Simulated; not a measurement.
# Pd3Sc, PBEsol: a self-consistent calculation at fixed positions

Program: an electronic-structure code (development build), plane waves with its own PAW datasets. The cell is a known structure type with other elements put in, at an estimated volume. It was generated, and needn't be a real material.

## Input

Lengths are in Å, energies in eV and positions fractional. Keys for the starting density, mixing and convergence are left out.

```yaml
crystal:
  lattice:
    - [4.037426, 0.0, 0.0]
    - [0.0, 4.037426, 0.0]
    - [0.0, 0.0, 4.037426]
  atoms:
    - { symbol: Pd, position: [0.0, 0.5, 0.5] }
    - { symbol: Pd, position: [0.5, 0.0, 0.5] }
    - { symbol: Pd, position: [0.5, 0.5, 0.0] }
    - { symbol: Sc, position: [0.0, 0.0, 0.0] }
kpoints:
  mp_grid: { grid: [5, 5, 5], shift: [0.5, 0.5, 0.5] }
magnetization:
  spin_polarized: false
scf:
  occupations: { method: fermi_dirac }
  lower_state_search: "off"
hamiltonian:
  pseudopotentials: { kind: paw }
  xc: pbesol
basis:
  ecutwfc: 420
```

## Result

- Free energy: -22834.6295 eV per cell, -5708.6574 eV per atom (its zero depends on the PAW datasets)
- Energy extrapolated to zero smearing: -22834.5806 eV per cell
- Valence electrons: 65
- k-points at the start of the run: 10
- Spin: not polarised

Electrons near each atom are the smooth valence density's integral over a sphere (radii in Å: Pd 1.40, Sc 1.40). The spheres may overlap, only waves up to 11 Å⁻¹ are summed, and the values aren't ionic charges.

| Atom | Electrons |
|---|---|
| Pd 1 | 17.33 |
| Pd 2 | 17.33 |
| Pd 3 | 17.33 |
| Sc 4 | 9.61 |

Long-wave Fourier components of the smooth valence density, as its integral over the cell times exp(-iG·r), in electrons:

| h k l | d, Å | Re | Im |
|---|---|---|---|
| 0 0 1 | 4.037 | -6.27 | 0.00 |
| 0 1 0 | 4.037 | -6.27 | 0.00 |
| 1 0 0 | 4.037 | -6.27 | 0.00 |
| 0 1 1 | 2.855 | -5.16 | 0.00 |
| 0 1 -1 | 2.855 | -5.16 | 0.00 |
| 1 0 1 | 2.855 | -5.16 | 0.00 |
| 1 0 -1 | 2.855 | -5.16 | 0.00 |
| 1 1 0 | 2.855 | -5.16 | 0.00 |
| 1 -1 0 | 2.855 | -5.16 | 0.00 |
| 1 1 1 | 2.331 | 32.0 | 0.00 |
| 1 1 -1 | 2.331 | 32.0 | 0.00 |
| 1 -1 1 | 2.331 | 32.0 | 0.00 |
| 1 -1 -1 | 2.331 | 32.0 | 0.00 |
| 0 0 2 | 2.019 | 26.6 | 0.00 |

This state isn't known to be the ground state.
